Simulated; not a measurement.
# Ni2Cl4, r2SCAN +U: a self-consistent calculation at fixed positions

Program: an electronic-structure code (development build), plane waves with its own PAW datasets. The cell is a known structure type with other elements put in, at an estimated volume. It was generated, and needn't be a real material.

## Input

Lengths are in Å, energies in eV and positions fractional. Keys for the starting density, mixing and convergence are left out.

```yaml
crystal:
  lattice:
    - [5.66404216, 0.0, 0.0]
    - [0.0, 5.66404216, 0.0]
    - [0.0, 0.0, 3.72326761]
  atoms:
    - { symbol: Ni, position: [0.0, 0.0, 0.0], spin: 2.0 }
    - { symbol: Ni, position: [0.5, 0.5, 0.5], spin: 2.0 }
    - { symbol: Cl, position: [0.304, 0.304, 0.0] }
    - { symbol: Cl, position: [0.696, 0.696, 0.0] }
    - { symbol: Cl, position: [0.804, 0.196, 0.5] }
    - { symbol: Cl, position: [0.196, 0.804, 0.5] }
kpoints:
  mp_grid: { grid: [3, 3, 5], shift: [0.5, 0.5, 0.0] }
magnetization:
  spin_polarized: true
scf:
  occupations: { method: fermi_dirac, width: 0.0307 }
  lower_state_search: full
hamiltonian:
  pseudopotentials: { kind: paw }
  xc: r2scan
  hubbard:
    projectors: all-electron-ortho-atomic
    sites: [{ species: Ni, l: d, u_eff: 4.54 }]
basis:
  ecutwfc: 500
```

## Result

- Free energy: -16029.1957 eV per cell, -2671.5326 eV per atom (its zero depends on the PAW datasets)
- Energy extrapolated to zero smearing: -16029.1957 eV per cell
- Valence electrons: 64
- k-points at the start of the run: 23 (the crystal's symmetry wasn't imposed)
- Spin: collinear
- Total spin moment of the cell: about 0.0 μB

Electrons near each atom are the smooth valence density's integral over a sphere (radii in Å: Ni 1.38, Cl 1.28). The spheres may overlap, only waves up to 11 Å⁻¹ are summed, and the values aren't ionic charges. The spin moments are the program's own, from other spheres that don't overlap.

| Atom | Electrons | Spin moment, μB |
|---|---|---|
| Ni 1 | 17.04 | -1.75 |
| Ni 2 | 17.04 | 1.75 |
| Cl 3 | 6.30 | 0.03 |
| Cl 4 | 6.30 | 0.03 |
| Cl 5 | 6.30 | -0.03 |
| Cl 6 | 6.30 | -0.03 |

Long-wave Fourier components of the smooth valence density, as its integral over the cell times exp(-iG·r), in electrons:

| h k l | d, Å | Re | Im |
|---|---|---|---|
| 1 1 0 | 4.005 | 31.8 | 0.00 |
| 1 -1 0 | 4.005 | 31.8 | 0.00 |
| 0 1 1 | 3.111 | 22.3 | 0.00 |
| 0 1 -1 | 3.111 | 22.3 | 0.00 |
| 1 0 1 | 3.111 | 22.3 | 0.00 |
| 1 0 -1 | 3.111 | 22.3 | 0.00 |
| 0 2 0 | 2.832 | 16.1 | 0.00 |
| 2 0 0 | 2.832 | 16.1 | 0.00 |
| 1 1 1 | 2.727 | -10.8 | 0.00 |
| 1 1 -1 | 2.727 | -10.8 | 0.00 |
| 1 -1 1 | 2.727 | 10.8 | 0.00 |
| 1 -1 -1 | 2.727 | 10.8 | 0.00 |
| 1 2 0 | 2.533 | 6.27 | 0.00 |
| 1 -2 0 | 2.533 | -6.27 | 0.00 |

This state isn't known to be the ground state.
